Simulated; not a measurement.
# Zn2Al4O8, a composed functional: a self-consistent calculation at fixed positions

Program: an electronic-structure code (development build), plane waves with its own PAW datasets. The cell is a slab in vacuum. It was generated, and needn't be a real material.

## Input

Lengths are in Å, energies in eV and positions fractional. Keys for the starting density, mixing and convergence are left out.

```yaml
crystal:
  lattice:
    - [5.730262, 0.0, 0.0]
    - [2.845989, -4.935404, 0.0]
    - [0.0, 0.0, 17.015719]
  atoms:
    - { symbol: Zn, position: [0.376283, 0.381867, 0.201195] }
    - { symbol: Zn, position: [0.027368, 0.035403, 0.134575] }
    - { symbol: Al, position: [0.525416, 0.519286, 0.027247] }
    - { symbol: Al, position: [0.686966, 0.709835, 0.159187] }
    - { symbol: Al, position: [0.030431, 0.543026, 0.024621] }
    - { symbol: Al, position: [0.551133, 0.025195, 0.029409] }
    - { symbol: O, position: [0.555118, 0.567169, 0.241976] }
    - { symbol: O, position: [0.037717, 0.069321, 0.242878] }
    - { symbol: O, position: [0.994045, 0.56515, 0.235757] }
    - { symbol: O, position: [0.836674, 0.415888, 0.09296] }
    - { symbol: O, position: [0.369406, 0.386381, 0.085853] }
    - { symbol: O, position: [0.860807, 0.853781, 0.08635] }
    - { symbol: O, position: [0.558797, 0.993439, 0.239771] }
    - { symbol: O, position: [0.407162, 0.858767, 0.094777] }
kpoints:
  mp_grid: { grid: [4, 4, 1], shift: [0.5, 0.0, 0.0] }
magnetization:
  spin_polarized: false
scf:
  occupations: { method: fermi_dirac, width: 0.0151 }
  lower_state_search: "off"
hamiltonian:
  pseudopotentials: { kind: paw }
  xc: { exchange: r2scan, correlation: pbe }
basis:
  ecutwfc: 500
```

## Result

- Free energy: -13354.2716 eV per cell, -953.8765 eV per atom (its zero depends on the PAW datasets)
- Energy extrapolated to zero smearing: -13354.2670 eV per cell
- Valence electrons: 84
- k-points at the start of the run: 8
- Spin: not polarised

Electrons near each atom are the smooth valence density's integral over a sphere (radii in Å: Zn 1.40, Al 1.40, O 0.95). The spheres may overlap, only waves up to 11 Å⁻¹ are summed, and the values aren't ionic charges.

| Atom | Electrons |
|---|---|
| Zn 1 | 11.71 |
| Zn 2 | 11.96 |
| Al 3 | 2.94 |
| Al 4 | 3.86 |
| Al 5 | 2.60 |
| Al 6 | 2.81 |
| O 7 | 5.46 |
| O 8 | 5.31 |
| O 9 | 5.43 |
| O 10 | 5.88 |
| O 11 | 5.89 |
| O 12 | 5.92 |
| O 13 | 5.43 |
| O 14 | 5.90 |

Long-wave Fourier components of the smooth valence density, as its integral over the cell times exp(-iG·r), in electrons:

| h k l | d, Å | Re | Im |
|---|---|---|---|
| 0 0 1 | 17.016 | 42.5 | -60.5 |
| 0 0 2 | 8.508 | -18.3 | -45.8 |
| 0 0 3 | 5.672 | -21.0 | -2.57 |
| 1 0 0 | 4.964 | -0.75 | -2.33 |
| 1 1 0 | 4.947 | 3.70 | 2.67 |
| 0 1 0 | 4.935 | -1.15 | -2.64 |
| 1 0 1 | 4.765 | -1.89 | 0.31 |
| 1 0 -1 | 4.765 | 4.30 | -1.03 |
| 1 1 1 | 4.751 | 4.82 | -2.40 |
| 1 1 -1 | 4.751 | 0.60 | 4.46 |
| 0 1 1 | 4.740 | -2.62 | 0.49 |
| 0 1 -1 | 4.740 | 4.10 | -1.18 |
| 1 0 2 | 4.288 | -0.10 | 0.63 |
| 1 0 -2 | 4.288 | 4.90 | 7.06 |

This state isn't known to be the ground state.
